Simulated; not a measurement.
# Zn2Li2, LDA: a self-consistent calculation at fixed positions

Program: an electronic-structure code (development build), plane waves with its own PAW datasets. The cell is a crystal's, with a point defect. It was generated, and needn't be a real material.

## Input

Lengths are in Å, energies in eV and positions fractional. Keys for the starting density, mixing and convergence are left out.

```yaml
crystal:
  lattice:
    - [-0.023566, 3.003692, 2.922866]
    - [3.10776, -0.074504, 2.973805]
    - [3.042477, 2.989347, -0.009221]
  atoms:
    - { symbol: Zn, position: [0.994347, 0.998662, 0.010847] }
    - { symbol: Li, position: [0.202411, 0.227887, 0.291192] }
    - { symbol: Li, position: [0.452821, 0.501495, 0.534148] }
    - { symbol: Zn, position: [0.751023, 0.745298, 0.748897] }
kpoints:
  mp_grid: { grid: [5, 5, 5], shift: [0.0, 0.0, 0.0] }
magnetization:
  spin_polarized: false
scf:
  occupations: { method: fermi_dirac, width: 0.0405 }
  lower_state_search: "off"
hamiltonian:
  pseudopotentials: { kind: paw }
  xc: lda
basis:
  ecutwfc: 420
```

## Result

- Free energy: -6896.6138 eV per cell, -1724.1535 eV per atom (its zero depends on the PAW datasets)
- Energy extrapolated to zero smearing: -6896.6096 eV per cell
- Valence electrons: 30
- k-points at the start of the run: 63
- Spin: not polarised

Electrons near each atom are the smooth valence density's integral over a sphere (radii in Å: Zn 1.40, Li 1.40). The spheres may overlap, only waves up to 11 Å⁻¹ are summed, and the values aren't ionic charges.

| Atom | Electrons |
|---|---|
| Zn 1 | 11.38 |
| Li 2 | 2.90 |
| Li 3 | 2.90 |
| Zn 4 | 11.39 |

Long-wave Fourier components of the smooth valence density, as the integral over the cell of the density times exp(-iG·r), in electrons:

| h k l | d, Å | Re | Im |
|---|---|---|---|
| 0 1 0 | 3.564 | 7.18 | 7.27 |
| 1 0 0 | 3.483 | 7.85 | 6.89 |
| 0 0 1 | 3.465 | 6.50 | 6.96 |
| 1 1 1 | 3.450 | 6.96 | -7.46 |
| 0 1 1 | 3.086 | -0.04 | -1.03 |
| 1 0 1 | 3.032 | -0.01 | -0.20 |
| 1 1 0 | 2.952 | 0.09 | -0.09 |
| 1 -1 0 | 2.195 | 16.6 | 0.64 |
| 1 2 1 | 2.148 | 16.4 | 0.86 |
| 0 1 -1 | 2.137 | 16.2 | 1.56 |
| 1 1 2 | 2.132 | 16.3 | -0.70 |
| 1 0 -1 | 2.119 | 15.8 | 2.14 |
| 2 1 1 | 2.095 | 15.9 | 1.46 |
| 0 2 1 | 1.876 | 4.95 | -4.51 |

This state isn't known to be the ground state.
